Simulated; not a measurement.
# Y2Cd2, PBE: a self-consistent calculation at fixed positions

Program: an electronic-structure code (development build), plane waves with its own PAW datasets. The cell is strained, with displaced atoms. It was generated, and needn't be a real material.

## Input

Lengths are in Å, energies in eV and positions fractional. Keys for the starting density, mixing and convergence are left out.

```yaml
crystal:
  lattice:
    - [3.716757, 0.000317, -3.723286]
    - [0.002327, 3.723633, 0.00201]
    - [3.71776, 0.004336, 3.724289]
  atoms:
    - { symbol: "Y", position: [0.995246, 0.477366, 0.449904] }
    - { symbol: "Y", position: [0.516148, 0.448307, 0.952717] }
    - { symbol: Cd, position: [0.049657, 0.033907, 0.912537] }
    - { symbol: Cd, position: [0.499395, 0.887462, 0.545396] }
kpoints:
  mp_grid: { grid: [4, 5, 4], shift: [0.0, 0.0, 0.0] }
magnetization:
  spin_polarized: false
scf:
  occupations: { method: fermi_dirac }
  lower_state_search: "off"
hamiltonian:
  pseudopotentials: { kind: paw }
  xc: pbe
basis:
  ecutwfc: 420
```

## Result

- Free energy: -24206.9393 eV per cell, -6051.7348 eV per atom (its zero depends on the PAW datasets)
- Energy extrapolated to zero smearing: -24206.8830 eV per cell
- Valence electrons: 62
- k-points at the start of the run: 42
- Spin: not polarised

Electrons near each atom are the smooth valence density's integral over a sphere (radii in Å: Y 1.40, Cd 1.40). The spheres may overlap, only waves up to 11 Å⁻¹ are summed, and the values aren't ionic charges.

| Atom | Electrons |
|---|---|
| Y 1 | 8.83 |
| Y 2 | 8.91 |
| Cd 3 | 18.88 |
| Cd 4 | 18.92 |

Long-wave Fourier components of the smooth valence density, as the integral over the cell of the density times exp(-iG·r), in electrons:

| h k l | d, Å | Re | Im |
|---|---|---|---|
| 0 0 1 | 5.262 | -1.80 | 13.9 |
| 1 0 0 | 5.261 | -0.81 | -4.32 |
| 1 0 -1 | 3.724 | 12.4 | -2.91 |
| 0 1 0 | 3.724 | 14.0 | 3.71 |
| 1 0 1 | 3.717 | 17.1 | -4.13 |
| 0 1 1 | 3.042 | 0.92 | -1.91 |
| 1 1 0 | 3.039 | 1.40 | -15.4 |
| 1 -1 0 | 3.039 | 2.76 | 5.90 |
| 0 1 -1 | 3.037 | 2.34 | -21.7 |
| 1 -1 -1 | 2.635 | 28.2 | -17.1 |
| 1 1 1 | 2.632 | 30.9 | 9.55 |
| 1 1 -1 | 2.632 | 21.1 | -1.44 |
| 0 0 2 | 2.631 | 23.0 | 9.33 |
| 2 0 0 | 2.630 | 30.8 | -7.65 |

This state isn't known to be the ground state.
